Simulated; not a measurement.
# Zn2GaCuSe4, PBE: a self-consistent calculation at fixed positions

Program: an electronic-structure code (development build), plane waves with its own PAW datasets. The cell is a known structure type with other elements put in, then strained and with its atoms displaced. It was generated, and needn't be a real material.

## Input

Lengths are in Å, energies in eV and positions fractional. Keys for the starting density, mixing and convergence are left out.

```yaml
crystal:
  lattice:
    - [0.003317, 5.627138, -0.141333]
    - [5.670715, 0.003317, -0.138275]
    - [2.973513, 2.954743, -5.453585]
  atoms:
    - { symbol: Zn, position: [0.721292, 0.244933, 0.494105] }
    - { symbol: Zn, position: [0.212197, 0.713281, 0.501551] }
    - { symbol: Ga, position: [0.004641, 0.010064, 0.968943] }
    - { symbol: Cu, position: [0.46886, 0.498283, 0.991524] }
    - { symbol: Se, position: [0.579532, 0.618115, 0.254112] }
    - { symbol: Se, position: [0.392562, 0.888647, 0.721268] }
    - { symbol: Se, position: [0.101132, 0.11083, 0.257725] }
    - { symbol: Se, position: [0.887233, 0.382975, 0.737639] }
kpoints:
  mp_grid: { grid: [4, 4, 4], shift: [0.5, 0.5, 0.0] }
magnetization:
  spin_polarized: false
scf:
  occupations: { method: fermi_dirac }
  lower_state_search: "off"
hamiltonian:
  pseudopotentials: { kind: paw }
  xc: pbe
basis:
  ecutwfc: 420
```

## Result

- Free energy: -38925.1711 eV per cell, -4865.6464 eV per atom (its zero depends on the PAW datasets)
- Energy extrapolated to zero smearing: -38925.1710 eV per cell
- Valence electrons: 120
- k-points at the start of the run: 32
- Spin: not polarised

Electrons near each atom are the smooth valence density's integral over a sphere (radii in Å: Zn 1.40, Ga 1.40, Cu 1.40, Se 1.40). The spheres may overlap, only waves up to 11 Å⁻¹ are summed, and the values aren't ionic charges.

| Atom | Electrons |
|---|---|
| Zn 1 | 11.64 |
| Zn 2 | 11.93 |
| Ga 3 | 12.09 |
| Cu 4 | 18.63 |
| Se 5 | 15.21 |
| Se 6 | 15.33 |
| Se 7 | 15.18 |
| Se 8 | 15.47 |

Long-wave Fourier components of the smooth valence density, as its integral over the cell times exp(-iG·r), in electrons:

| h k l | d, Å | Re | Im |
|---|---|---|---|
| 0 0 1 | 5.304 | 2.78 | 2.52 |
| 0 1 1 | 5.104 | -4.95 | -0.33 |
| 1 0 1 | 5.076 | -6.91 | -0.47 |
| 0 1 0 | 4.896 | -7.32 | -1.05 |
| 1 0 0 | 4.865 | -6.44 | -4.71 |
| 1 -1 0 | 3.992 | 6.75 | 6.32 |
| 1 1 1 | 3.989 | 8.80 | -8.41 |
| 1 1 2 | 3.304 | 32.9 | 59.3 |
| 1 -1 1 | 3.191 | 45.7 | -37.7 |
| 1 -1 -1 | 3.188 | 40.6 | 46.1 |
| 1 1 0 | 3.083 | 42.1 | -35.3 |
| 0 1 2 | 3.069 | -5.38 | 0.02 |
| 1 0 2 | 3.065 | -6.22 | 1.43 |
| 0 1 -1 | 2.934 | -5.63 | -1.77 |

This state isn't known to be the ground state.
